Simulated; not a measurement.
# Ca2Ga4, a composed functional: a self-consistent calculation at fixed positions

Program: an electronic-structure code (development build), plane waves with its own PAW datasets. The cell is a known structure type with other elements put in, at an estimated volume. It was generated, and needn't be a real material.

## Input

Lengths are in Å, energies in eV and positions fractional. Keys for the starting density, mixing and convergence are left out.

```yaml
crystal:
  lattice:
    - [0.0, 4.128474, 4.128474]
    - [4.128474, 0.0, 4.128474]
    - [4.128474, 4.128474, 0.0]
  atoms:
    - { symbol: Ca, position: [0.125, 0.125, 0.125] }
    - { symbol: Ca, position: [0.875, 0.875, 0.875] }
    - { symbol: Ga, position: [0.5, 0.5, 0.5] }
    - { symbol: Ga, position: [0.0, 0.5, 0.5] }
    - { symbol: Ga, position: [0.5, 0.5, 0.0] }
    - { symbol: Ga, position: [0.5, 0.0, 0.5] }
kpoints:
  mp_grid: { grid: [2, 2, 2], shift: [0, 0, 0] }
magnetization:
  spin_polarized: false
scf:
  occupations: { method: fermi_dirac }
hamiltonian:
  pseudopotentials: { kind: paw }
  xc: { preset: r2scan0, exx: 0.294 }
basis:
  ecutwfc: 500
```

## Result

The hybrid ran on the mesh above. Its free energy and density were then corrected to a 4×4×4 mesh, by adding the change that an r2SCAN run showed between the two meshes.

- Free energy: -18800.8588 eV per cell, -3133.4765 eV per atom (its zero depends on the PAW datasets)
- Valence electrons: 72
- k-points at the start of the run: 3
- Spin: not polarised

Electrons near each atom are the smooth valence density's integral over a sphere (radii in Å: Ca 1.40, Ga 1.40). The spheres may overlap, only waves up to 11 Å⁻¹ are summed, and the values aren't ionic charges.

| Atom | Electrons |
|---|---|
| Ca 1 | 8.31 |
| Ca 2 | 8.31 |
| Ga 3 | 11.85 |
| Ga 4 | 11.85 |
| Ga 5 | 11.85 |
| Ga 6 | 11.85 |

Long-wave Fourier components of the smooth valence density, as the integral over the cell of the density times exp(-iG·r), in electrons:

| h k l | d, Å | Re | Im |
|---|---|---|---|
| 0 0 1 | 4.767 | -11.5 | 0.00 |
| 0 1 0 | 4.767 | -11.5 | 0.00 |
| 1 0 0 | 4.767 | -11.5 | 0.00 |
| 1 1 1 | 4.767 | 11.5 | 0.00 |
| 0 1 -1 | 2.919 | 10.7 | 0.00 |
| 1 0 -1 | 2.919 | 10.7 | 0.00 |
| 1 1 2 | 2.919 | -10.7 | 0.00 |
| 1 2 1 | 2.919 | -10.7 | 0.00 |
| 1 -1 0 | 2.919 | 10.7 | 0.00 |
| 2 1 1 | 2.919 | -10.7 | 0.00 |
| 0 1 2 | 2.490 | -22.8 | 0.00 |
| 0 2 1 | 2.490 | -22.8 | 0.00 |
| 1 0 2 | 2.490 | -22.8 | 0.00 |
| 1 1 -1 | 2.490 | 22.8 | 0.00 |

This state isn't known to be the ground state.
